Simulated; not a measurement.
# Cs2FeF6Na, PBE: a self-consistent calculation at fixed positions

Program: an electronic-structure code (development build), plane waves with its own PAW datasets. The cell is strained, with displaced atoms. It was generated, and needn't be a real material.

## Input

Lengths are in Å, energies in eV and positions fractional. Keys for the starting density, mixing and convergence are left out.

```yaml
crystal:
  lattice:
    - [-0.114891, 4.419096, 4.381449]
    - [4.606775, -0.120718, 4.387277]
    - [4.496716, 4.314865, -0.01066]
  atoms:
    - { symbol: Cs, position: [0.264764, 0.211986, 0.26989] }
    - { symbol: Cs, position: [0.748168, 0.730315, 0.758148] }
    - { symbol: Fe, position: [0.012297, 0.988528, 0.007692] }
    - { symbol: F, position: [0.7683, 0.240304, 0.217739] }
    - { symbol: F, position: [0.224934, 0.774035, 0.21704] }
    - { symbol: F, position: [0.242246, 0.773032, 0.760936] }
    - { symbol: F, position: [0.791777, 0.227665, 0.769471] }
    - { symbol: F, position: [0.212624, 0.248912, 0.745154] }
    - { symbol: F, position: [0.769278, 0.795691, 0.202283] }
    - { symbol: Na, position: [0.484089, 0.513547, 0.501336] }
kpoints:
  mp_grid: { grid: [4, 4, 4], shift: [0.5, 0.0, 0.0] }
magnetization:
  spin_polarized: false
scf:
  occupations: { method: fermi_dirac }
  lower_state_search: "off"
hamiltonian:
  pseudopotentials: { kind: paw }
  xc: pbe
basis:
  ecutwfc: 420
```

## Result

- Free energy: -22165.8663 eV per cell, -2216.5866 eV per atom (its zero depends on the PAW datasets)
- Energy extrapolated to zero smearing: -22165.7342 eV per cell
- Valence electrons: 85
- k-points at the start of the run: 32
- Spin: not polarised

Electrons near each atom are the smooth valence density's integral over a sphere (radii in Å: Cs 1.40, Fe 1.40, F 0.96, Na 1.40). The spheres may overlap, only waves up to 11 Å⁻¹ are summed, and the values aren't ionic charges.

| Atom | Electrons |
|---|---|
| Cs 1 | 6.71 |
| Cs 2 | 6.70 |
| Fe 3 | 15.76 |
| F 4 | 6.64 |
| F 5 | 6.69 |
| F 6 | 6.65 |
| F 7 | 6.65 |
| F 8 | 6.66 |
| F 9 | 6.67 |
| Na 10 | 8.22 |

Long-wave Fourier components of the smooth valence density, as the integral over the cell of the density times exp(-iG·r), in electrons:

| h k l | d, Å | Re | Im |
|---|---|---|---|
| 0 1 0 | 5.252 | 11.9 | 1.36 |
| 1 0 0 | 5.242 | 11.5 | -1.84 |
| 0 0 1 | 5.088 | 11.2 | 0.01 |
| 1 1 1 | 5.071 | 13.8 | -0.60 |
| 0 1 1 | 4.605 | 23.1 | -0.93 |
| 1 0 1 | 4.423 | 23.4 | 3.72 |
| 1 1 0 | 4.390 | 23.6 | -2.08 |
| 1 -1 0 | 3.272 | 14.3 | 0.64 |
| 1 0 -1 | 3.179 | 14.5 | 1.93 |
| 1 2 1 | 3.175 | 14.4 | 2.18 |
| 0 1 -1 | 3.122 | 14.5 | 5.12 |
| 1 1 2 | 3.114 | 14.3 | 0.43 |
| 2 1 1 | 3.110 | 15.1 | -1.90 |
| 0 2 1 | 2.793 | 3.43 | 1.97 |

This state isn't known to be the ground state. Spin polarisation was switched off, and a magnetic state may lie much lower.
